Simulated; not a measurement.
# Ti2B2Gd, LDA +U with spin-orbit coupling: a self-consistent calculation at fixed positions

Program: an electronic-structure code (development build), plane waves with its own PAW datasets. The cell is a known structure type with other elements put in, at an estimated volume. It was generated, and needn't be a real material.

## Input

Lengths are in Å, energies in eV and positions fractional. Keys for the starting density, mixing and convergence are left out.

```yaml
crystal:
  lattice:
    - [0.0, 3.685128, 0.0]
    - [3.685128, 0.0, 0.0]
    - [1.842564, 1.842564, -4.923344]
  atoms:
    - { symbol: Ti, position: [0.75, 0.25, 0.5], spin: 1, spin_axis: [0.33078, 0.33078, -0.88384] }
    - { symbol: Ti, position: [0.25, 0.75, 0.5], spin: 1, spin_axis: [0.33078, 0.33078, -0.88384] }
    - { symbol: B, position: [0.375, 0.375, 0.25] }
    - { symbol: B, position: [0.625, 0.625, 0.75] }
    - { symbol: Gd, position: [0.0, 0.0, 0.0], spin: 7, spin_axis: [0.33078, 0.33078, -0.88384] }
kpoints:
  mp_grid: { grid: [5, 5, 4], shift: [0.5, 0.5, 0.5] }
magnetization:
  noncollinear: true
  spin_orbit: true
scf:
  occupations: { method: methfessel_paxton, width: 0.0105 }
hamiltonian:
  pseudopotentials: { kind: paw_fr }
  xc: lda
  hubbard:
    projectors: all-electron-ortho-atomic
    sites: [{ species: Ti, l: d, u_eff: 4.62 }]
basis:
  ecutwfc: 420
```

## Result

- Free energy: -14328.3577 eV per cell, -2865.6715 eV per atom (its zero depends on the PAW datasets)
- Energy extrapolated to zero smearing: -14328.3577 eV per cell
- Valence electrons: 48
- k-points at the start of the run: 100 (the crystal's symmetry wasn't imposed)
- Spin: spinor wavefunctions
- Total spin moment of the cell: about (-3.8, -3.8, 0.0) μB

Electrons near each atom are the smooth valence density's integral over a sphere (radii in Å: Ti 1.40, B 1.15, Gd 1.40). The spheres may overlap, only waves up to 11 Å⁻¹ are summed, and the values aren't ionic charges. The spin moments are the program's own, under a smooth weight round each atom that overlaps its neighbours', so an atom can show some of a neighbour's spin and they needn't add up to the total.

| Atom | Electrons | Spin moment (x, y, z), μB |
|---|---|---|
| Ti 1 | 11.52 | 0.46, 0.46, -0.01 |
| Ti 2 | 11.52 | 0.46, 0.46, -0.01 |
| B 3 | 2.95 | 0.05, 0.05, 0.00 |
| B 4 | 2.95 | 0.05, 0.05, 0.00 |
| Gd 5 | 15.92 | -4.67, -4.67, 0.03 |

Eigenvalues of the Hubbard occupation matrices (spin and orbital together):

- Ti 1 3d: 0.08 0.13 0.23 0.26 0.26 0.27 0.29 0.34 0.34 0.61
- Ti 2 3d: 0.08 0.13 0.23 0.26 0.26 0.27 0.29 0.34 0.34 0.61

Long-wave Fourier components of the smooth valence density, as its integral over the cell times exp(-iG·r), in electrons:

| h k l | d, Å | Re | Im |
|---|---|---|---|
| 0 0 1 | 4.923 | -5.21 | 0.00 |
| 0 1 0 | 3.451 | 9.20 | 0.00 |
| 0 1 1 | 3.451 | 9.20 | 0.00 |
| 1 0 0 | 3.451 | 9.20 | 0.00 |
| 1 0 1 | 3.451 | 9.20 | 0.00 |
| 1 1 1 | 2.606 | -1.50 | 0.00 |
| 1 -1 0 | 2.606 | -1.52 | 0.00 |
| 0 0 2 | 2.462 | 18.6 | 0.00 |
| 0 1 2 | 2.451 | 10.0 | 0.00 |
| 0 1 -1 | 2.451 | 10.0 | 0.00 |
| 1 0 2 | 2.451 | 10.0 | 0.00 |
| 1 0 -1 | 2.451 | 10.0 | 0.00 |
| 1 1 0 | 2.303 | 19.2 | 0.00 |
| 1 1 2 | 2.303 | 19.2 | 0.00 |

This state isn't known to be the ground state.
